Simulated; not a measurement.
# TbO2, PBEsol +U with spin-orbit coupling: a self-consistent calculation at fixed positions

Program: an electronic-structure code (development build), plane waves with its own PAW datasets. The cell is a known structure type with other elements put in, at an estimated volume. It was generated, and needn't be a real material.

## Input

Lengths are in Å, energies in eV and positions fractional. Keys for the starting density, mixing and convergence are left out.

```yaml
crystal:
  lattice:
    - [0.0, 2.61621969, 2.61621969]
    - [2.61621969, 0.0, 2.61621969]
    - [2.61621969, 2.61621969, 0.0]
  atoms:
    - { symbol: Tb, position: [0.0, 0.0, 0.0] }
    - { symbol: O, position: [0.25, 0.25, 0.25] }
    - { symbol: O, position: [0.75, 0.75, 0.75] }
kpoints:
  mp_grid: { grid: [6, 6, 6], shift: [0.0, 0.0, 0.0] }
magnetization:
  noncollinear: true
  spin_orbit: true
scf:
  occupations: { method: fermi_dirac, width: 0.0482 }
hamiltonian:
  pseudopotentials: { kind: paw_fr }
  xc: pbesol
  hubbard:
    projectors: all-electron-ortho-atomic
    sites: [{ species: Tb, l: f, u_eff: 3.28 }]
basis:
  ecutwfc: 420
```

## Result

- Free energy: -10967.4632 eV per cell, -3655.8211 eV per atom (its zero depends on the PAW datasets)
- Energy extrapolated to zero smearing: -10967.4435 eV per cell
- Valence electrons: 31
- k-points at the start of the run: 112 (the crystal's symmetry wasn't imposed)
- Spin: spinor wavefunctions, with every site's spin moment under 0.01 μB

Electrons near each atom are the smooth valence density's integral over a sphere (radii in Å: Tb 1.40, O 0.95). The spheres may overlap, only waves up to 11 Å⁻¹ are summed, and the values aren't ionic charges.

| Atom | Electrons |
|---|---|
| Tb 1 | 17.09 |
| O 2 | 5.65 |
| O 3 | 5.65 |

Eigenvalues of the Hubbard occupation matrices (spin and orbital together):

- Tb 1 4f: 0.03 0.03 0.04 0.04 0.08 0.08 0.91 0.91 0.99 0.99 0.99 0.99 0.99 0.99

Long-wave Fourier components of the smooth valence density, as its integral over the cell times exp(-iG·r), in electrons:

| h k l | d, Å | Re | Im |
|---|---|---|---|
| 0 0 1 | 3.021 | 11.6 | 0.00 |
| 0 1 0 | 3.021 | 11.6 | 0.00 |
| 1 0 0 | 3.021 | 11.6 | 0.00 |
| 1 1 1 | 3.021 | 11.6 | 0.00 |
| 0 1 1 | 2.616 | 2.14 | 0.00 |
| 1 0 1 | 2.616 | 2.14 | 0.00 |
| 1 1 0 | 2.616 | 2.14 | 0.00 |
| 1 2 1 | 1.850 | 12.1 | 0.00 |
| 2 1 1 | 1.850 | 12.1 | 0.00 |
| 0 1 -1 | 1.850 | 12.1 | 0.00 |
| 1 0 -1 | 1.850 | 12.1 | 0.00 |
| 1 1 2 | 1.850 | 12.1 | 0.00 |
| 1 -1 0 | 1.850 | 12.1 | 0.00 |
| 0 1 2 | 1.578 | 5.07 | 0.00 |

A later search on this cell and these settings reached a lower state, so the state above isn't the ground state. An open f shell has many self-consistent states, and a run often ends in a higher one.
